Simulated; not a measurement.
# Se4I4As4, LDA: a self-consistent calculation at fixed positions

Program: an electronic-structure code (development build), plane waves with its own PAW datasets. The cell is a known structure type with other elements put in, at an estimated volume, with no exact symmetry. It was generated, and needn't be a real material.

## Input

Lengths are in Å, energies in eV and positions fractional. Keys for the starting density, mixing and convergence are left out.

```yaml
crystal:
  lattice:
    - [8.78897122, 0.00375865, 0.05123089]
    - [0.0017813, 4.136938, 0.02230039]
    - [-0.59947965, 0.05163884, 9.54909149]
  atoms:
    - { symbol: Se, position: [0.100226, 0.081941, 0.229068] }
    - { symbol: Se, position: [0.411781, 0.578657, 0.323483] }
    - { symbol: Se, position: [0.888747, 0.914904, 0.830624] }
    - { symbol: Se, position: [0.583056, 0.476112, 0.649538] }
    - { symbol: I, position: [0.282155, 0.522676, 0.912283] }
    - { symbol: I, position: [0.233303, 0.98202, 0.625749] }
    - { symbol: I, position: [0.735876, 0.426993, 0.071499] }
    - { symbol: I, position: [0.803378, 0.994775, 0.449534] }
    - { symbol: As, position: [0.346438, 0.112939, 0.142242] }
    - { symbol: As, position: [0.128565, 0.641295, 0.364046] }
    - { symbol: As, position: [0.649452, 0.869971, 0.864812] }
    - { symbol: As, position: [0.890188, 0.268621, 0.627386] }
kpoints:
  mp_grid: { grid: [2, 4, 2], shift: [0.5, 0.5, 0.5] }
magnetization:
  spin_polarized: false
scf:
  occupations: { method: fermi_dirac, width: 0.0515 }
  lower_state_search: "off"
hamiltonian:
  pseudopotentials: { kind: paw }
  xc: lda
basis:
  ecutwfc: 420
```

## Result

- Free energy: -70049.1954 eV per cell, -5837.4329 eV per atom (its zero depends on the PAW datasets)
- Energy extrapolated to zero smearing: -70049.1952 eV per cell
- Valence electrons: 192
- k-points at the start of the run: 8
- Spin: not polarised

Electrons near each atom are the smooth valence density's integral over a sphere (radii in Å: Se 1.40, I 1.40, As 1.40). The spheres may overlap, only waves up to 11 Å⁻¹ are summed, and the values aren't ionic charges.

| Atom | Electrons |
|---|---|
| Se 1 | 15.21 |
| Se 2 | 14.84 |
| Se 3 | 15.24 |
| Se 4 | 14.75 |
| I 5 | 15.04 |
| I 6 | 15.02 |
| I 7 | 15.06 |
| I 8 | 15.34 |
| As 9 | 13.82 |
| As 10 | 14.01 |
| As 11 | 14.02 |
| As 12 | 14.27 |

Long-wave Fourier components of the smooth valence density, as its integral over the cell times exp(-iG·r), in electrons:

| h k l | d, Å | Re | Im |
|---|---|---|---|
| 0 0 1 | 9.552 | -5.73 | 3.89 |
| 1 0 0 | 8.775 | 4.31 | -1.58 |
| 1 0 -1 | 6.653 | 17.6 | 3.24 |
| 1 0 1 | 6.287 | -43.3 | -0.69 |
| 0 0 2 | 4.776 | -13.3 | 1.78 |
| 2 0 0 | 4.388 | -34.9 | 8.62 |
| 1 0 -2 | 4.299 | -3.72 | 13.0 |
| 0 1 0 | 4.137 | 7.58 | 0.73 |
| 1 0 2 | 4.098 | -1.85 | 24.5 |
| 2 0 -1 | 4.076 | -10.5 | 7.37 |
| 2 0 1 | 3.904 | -16.7 | -3.68 |
| 0 1 1 | 3.811 | -10.9 | 4.23 |
| 0 1 -1 | 3.781 | 1.23 | -6.22 |
| 1 1 0 | 3.744 | 34.5 | -2.33 |

This state isn't known to be the ground state.
